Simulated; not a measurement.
# Ba2FeMoO6, RPBE: a self-consistent calculation at fixed positions

Program: an electronic-structure code (development build), plane waves with its own PAW datasets. The cell is strained, with displaced atoms. It was generated, and needn't be a real material.

## Input

Lengths are in Å, energies in eV and positions fractional. Keys for the starting density, mixing and convergence are left out.

```yaml
crystal:
  lattice:
    - [-0.195973, 3.95454, 4.026553]
    - [3.936365, -0.072913, 3.903493]
    - [3.940526, 3.83564, -0.077073]
  atoms:
    - { symbol: Ba, position: [0.240127, 0.280723, 0.229591] }
    - { symbol: Ba, position: [0.774238, 0.770675, 0.760828] }
    - { symbol: Fe, position: [0.487186, 0.528725, 0.518005] }
    - { symbol: Mo, position: [0.020174, 0.993328, 0.984739] }
    - { symbol: O, position: [0.764277, 0.23598, 0.252006] }
    - { symbol: O, position: [0.260064, 0.754744, 0.23571] }
    - { symbol: O, position: [0.26906, 0.724124, 0.748521] }
    - { symbol: O, position: [0.748791, 0.262478, 0.733345] }
    - { symbol: O, position: [0.257924, 0.237178, 0.745244] }
    - { symbol: O, position: [0.734129, 0.7601, 0.227612] }
kpoints:
  mp_grid: { grid: [4, 4, 4], shift: [0.5, 0.5, 0.5] }
magnetization:
  spin_polarized: false
scf:
  occupations: { method: cold, width: 0.0367 }
  lower_state_search: "off"
hamiltonian:
  pseudopotentials: { kind: paw }
  xc: rpbe
basis:
  ecutwfc: 420
```

## Result

- Free energy: -24786.8055 eV per cell, -2478.6806 eV per atom (its zero depends on the PAW datasets)
- Energy extrapolated to zero smearing: -24786.8055 eV per cell
- Valence electrons: 86
- k-points at the start of the run: 32
- Spin: not polarised

Electrons near each atom are the smooth valence density's integral over a sphere (radii in Å: Ba 1.40, Fe 1.40, Mo 1.40, O 0.95). The spheres may overlap, only waves up to 11 Å⁻¹ are summed, and the values aren't ionic charges.

| Atom | Electrons |
|---|---|
| Ba 1 | 7.47 |
| Ba 2 | 7.51 |
| Fe 3 | 16.72 |
| Mo 4 | 13.17 |
| O 5 | 5.64 |
| O 6 | 5.72 |
| O 7 | 5.79 |
| O 8 | 5.70 |
| O 9 | 5.71 |
| O 10 | 5.70 |

Long-wave Fourier components of the smooth valence density, as its integral over the cell times exp(-iG·r), in electrons:

| h k l | d, Å | Re | Im |
|---|---|---|---|
| 1 0 0 | 4.774 | -3.12 | -2.36 |
| 0 0 1 | 4.587 | -1.52 | 2.54 |
| 0 1 0 | 4.585 | -3.19 | 2.84 |
| 1 1 1 | 4.474 | -6.06 | 3.19 |
| 0 1 1 | 4.029 | 21.7 | -0.91 |
| 1 1 0 | 4.000 | 22.3 | -0.91 |
| 1 0 1 | 3.928 | 22.2 | -1.24 |
| 1 0 -1 | 2.911 | 15.7 | 0.39 |
| 1 -1 0 | 2.882 | 15.5 | 4.30 |
| 2 1 1 | 2.816 | 15.0 | -5.44 |
| 0 1 -1 | 2.789 | 15.2 | 0.80 |
| 1 2 1 | 2.771 | 14.0 | -8.38 |
| 1 1 2 | 2.748 | 13.8 | -2.95 |
| 1 -1 -1 | 2.492 | -4.36 | -5.39 |

This state isn't known to be the ground state.
